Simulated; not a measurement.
# CsCrCl3, LDA +U with spin-orbit coupling: a self-consistent calculation at fixed positions

Program: an electronic-structure code (development build), plane waves with its own PAW datasets. The cell is a known structure type with other elements put in, at an estimated volume. It was generated, and needn't be a real material.

## Input

Lengths are in Å, energies in eV and positions fractional. Keys for the starting density, mixing and convergence are left out.

```yaml
crystal:
  lattice:
    - [5.081951, 0.0, 0.0]
    - [0.0, 5.081951, 0.0]
    - [0.0, 0.0, 5.081951]
  atoms:
    - { symbol: Cs, position: [0.0, 0.0, 0.0] }
    - { symbol: Cr, position: [0.5, 0.5, 0.5], spin: 3, spin_axis: [0.0, 0.0, 1.0] }
    - { symbol: Cl, position: [0.0, 0.5, 0.5] }
    - { symbol: Cl, position: [0.5, 0.0, 0.5] }
    - { symbol: Cl, position: [0.5, 0.5, 0.0] }
kpoints:
  mp_grid: { grid: [4, 4, 4], shift: [0.5, 0.5, 0.5] }
magnetization:
  noncollinear: true
  spin_orbit: true
scf:
  occupations: { method: fermi_dirac, width: 0.0468 }
hamiltonian:
  pseudopotentials: { kind: paw_fr }
  xc: lda
  hubbard:
    projectors: all-electron-ortho-atomic
    sites: [{ species: Cr, l: d, u_eff: 5.35 }]
basis:
  ecutwfc: 420
```

## Result

- Free energy: -11968.9837 eV per cell, -2393.7967 eV per atom (its zero depends on the PAW datasets)
- Energy extrapolated to zero smearing: -11968.9837 eV per cell
- Valence electrons: 44
- k-points at the start of the run: 64 (the crystal's symmetry wasn't imposed)
- Spin: spinor wavefunctions
- Total spin moment of the cell: about (0.0, 0.0, 4.0) μB

Electrons near each atom are the smooth valence density's integral over a sphere (radii in Å: Cs 1.40, Cr 1.40, Cl 1.28). The spheres may overlap, only waves up to 11 Å⁻¹ are summed, and the values aren't ionic charges. The spin moments are the program's own, under a smooth weight round each atom that overlaps its neighbours', so an atom can show some of a neighbour's spin and they needn't add up to the total.

| Atom | Electrons | Spin moment (x, y, z), μB |
|---|---|---|
| Cs 1 | 6.68 | 0.00, 0.00, 0.00 |
| Cr 2 | 12.83 | 0.00, 0.00, 3.40 |
| Cl 3 | 6.22 | 0.00, 0.00, 0.03 |
| Cl 4 | 6.22 | 0.00, 0.00, 0.03 |
| Cl 5 | 6.22 | 0.00, 0.00, 0.03 |

Eigenvalues of the Hubbard occupation matrices (spin and orbital together):

- Cr 2 3d: 0.03 0.03 0.03 0.10 0.10 0.24 0.97 0.99 0.99 0.99

Long-wave Fourier components of the smooth valence density, as its integral over the cell times exp(-iG·r), in electrons:

| h k l | d, Å | Re | Im |
|---|---|---|---|
| 0 0 1 | 5.082 | -11.4 | 0.00 |
| 0 1 0 | 5.082 | -11.4 | 0.00 |
| 1 0 0 | 5.082 | -11.4 | 0.00 |
| 0 1 1 | 3.594 | 9.91 | 0.00 |
| 0 1 -1 | 3.594 | 9.91 | 0.00 |
| 1 0 1 | 3.594 | 9.91 | 0.00 |
| 1 0 -1 | 3.594 | 9.91 | 0.00 |
| 1 1 0 | 3.594 | 9.91 | 0.00 |
| 1 -1 0 | 3.594 | 9.90 | 0.00 |
| 1 1 1 | 2.934 | 3.89 | 0.00 |
| 1 1 -1 | 2.934 | 3.89 | 0.00 |
| 1 -1 1 | 2.934 | 3.89 | 0.00 |
| 1 -1 -1 | 2.934 | 3.89 | 0.00 |
| 0 0 2 | 2.541 | 18.2 | 0.00 |

This state isn't known to be the ground state.
